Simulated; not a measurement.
# I2Fe2, r2SCAN: a self-consistent calculation at fixed positions

Program: an electronic-structure code (development build), plane waves with its own PAW datasets. The cell is a known structure type with other elements put in, at an estimated volume. It was generated, and needn't be a real material.

## Input

Lengths are in Å, energies in eV and positions fractional. Keys for the starting density, mixing and convergence are left out.

```yaml
crystal:
  lattice:
    - [5.638263, 0.0, 0.0]
    - [0.0, 3.63534, 0.0]
    - [0.0, 0.0, 5.944559]
  atoms:
    - { symbol: I, position: [0.25, 0.0, 0.177] }
    - { symbol: I, position: [0.75, 0.0, 0.823] }
    - { symbol: Fe, position: [0.25, 0.5, 0.682] }
    - { symbol: Fe, position: [0.75, 0.5, 0.318] }
kpoints:
  mp_grid: { grid: [3, 5, 3], shift: [0.0, 0.5, 0.0] }
magnetization:
  spin_polarized: false
scf:
  occupations: { method: methfessel_paxton, width: 0.034 }
  lower_state_search: "off"
hamiltonian:
  pseudopotentials: { kind: paw }
  xc: r2scan
basis:
  ecutwfc: 500
```

## Result

- Free energy: -24017.5101 eV per cell, -6004.3775 eV per atom (its zero depends on the PAW datasets)
- Energy extrapolated to zero smearing: -24017.5086 eV per cell
- Valence electrons: 66
- k-points at the start of the run: 12
- Spin: not polarised

Electrons near each atom are the smooth valence density's integral over a sphere (radii in Å: I 1.40, Fe 1.40). The spheres may overlap, only waves up to 11 Å⁻¹ are summed, and the values aren't ionic charges.

| Atom | Electrons |
|---|---|
| I 1 | 15.01 |
| I 2 | 15.01 |
| Fe 3 | 14.76 |
| Fe 4 | 14.76 |

Long-wave Fourier components of the smooth valence density, as its integral over the cell times exp(-iG·r), in electrons:

| h k l | d, Å | Re | Im |
|---|---|---|---|
| 0 0 1 | 5.945 | 0.98 | 0.00 |
| 1 0 1 | 4.091 | 1.21 | 0.00 |
| 1 0 -1 | 4.091 | -1.21 | 0.00 |
| 0 1 0 | 3.635 | -1.56 | 0.00 |
| 0 1 1 | 3.101 | 18.8 | 0.00 |
| 0 1 -1 | 3.101 | 18.8 | 0.00 |
| 0 0 2 | 2.972 | -27.1 | 0.00 |
| 2 0 0 | 2.819 | -41.1 | 0.00 |
| 1 1 1 | 2.717 | -36.1 | 0.00 |
| 1 1 -1 | 2.717 | 36.1 | 0.00 |
| 1 -1 1 | 2.717 | -36.1 | 0.00 |
| 1 -1 -1 | 2.717 | 36.1 | 0.00 |
| 1 0 2 | 2.629 | -30.1 | 0.00 |
| 1 0 -2 | 2.629 | 30.1 | 0.00 |

This state isn't known to be the ground state.
